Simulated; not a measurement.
# Ir2Ga2, r2SCAN +U: a self-consistent calculation at fixed positions

Program: an electronic-structure code (development build), plane waves with its own PAW datasets. The cell is a known structure type with other elements put in, at an estimated volume. It was generated, and needn't be a real material.

## Input

Lengths are in Å, energies in eV and positions fractional. Keys for the starting density, mixing and convergence are left out.

```yaml
crystal:
  lattice:
    - [3.817851, 0.0, 0.0]
    - [1.908926, -4.843507, 0.0]
    - [0.0, 0.0, -3.697298]
  atoms:
    - { symbol: Ir, position: [0.138, 0.724, 0.75] }
    - { symbol: Ir, position: [0.862, 0.276, 0.25] }
    - { symbol: Ga, position: [0.417, 0.166, 0.75] }
    - { symbol: Ga, position: [0.583, 0.834, 0.25] }
kpoints:
  mp_grid: { grid: [5, 4, 5], shift: [0.5, 0.5, 0.5] }
magnetization:
  spin_polarized: false
scf:
  occupations: { method: gaussian, width: 0.0139 }
  lower_state_search: "off"
hamiltonian:
  pseudopotentials: { kind: paw }
  xc: r2scan
  hubbard:
    projectors: all-electron-ortho-atomic
    sites: [{ species: Ir, l: d, u_eff: 1.58 }]
basis:
  ecutwfc: 500
```

## Result

- Free energy: -31474.8699 eV per cell, -7868.7175 eV per atom (its zero depends on the PAW datasets)
- Energy extrapolated to zero smearing: -31474.8699 eV per cell
- Valence electrons: 60
- k-points at the start of the run: 30
- Spin: not polarised

Electrons near each atom are the smooth valence density's integral over a sphere (radii in Å: Ir 1.40, Ga 1.40). The spheres may overlap, only waves up to 11 Å⁻¹ are summed, and the values aren't ionic charges.

| Atom | Electrons |
|---|---|
| Ir 1 | 15.76 |
| Ir 2 | 15.76 |
| Ga 3 | 12.20 |
| Ga 4 | 12.20 |

Eigenvalues of the Hubbard occupation matrices (for one spin):

- Ir 1 5d: 0.77 0.79 0.81 0.84 0.90
- Ir 2 5d: 0.77 0.79 0.81 0.84 0.90

Long-wave Fourier components of the smooth valence density, as its integral over the cell times exp(-iG·r), in electrons:

| h k l | d, Å | Re | Im |
|---|---|---|---|
| 0 1 0 | 4.843 | 6.61 | 0.00 |
| 1 0 0 | 3.552 | -2.10 | 0.00 |
| 1 1 0 | 3.552 | -2.10 | 0.00 |
| 0 1 1 | 2.939 | -3.87 | 0.00 |
| 0 1 -1 | 2.939 | 3.87 | 0.00 |
| 1 0 1 | 2.561 | 20.9 | 0.00 |
| 1 0 -1 | 2.561 | -20.9 | 0.00 |
| 1 1 1 | 2.561 | -20.9 | 0.00 |
| 1 1 -1 | 2.561 | 20.9 | 0.00 |
| 1 2 0 | 2.466 | -13.7 | 0.00 |
| 1 -1 0 | 2.466 | -13.7 | 0.00 |
| 0 2 0 | 2.422 | -22.6 | 0.00 |
| 1 2 1 | 2.051 | -20.3 | 0.00 |
| 1 2 -1 | 2.051 | 20.3 | 0.00 |

This state isn't known to be the ground state.
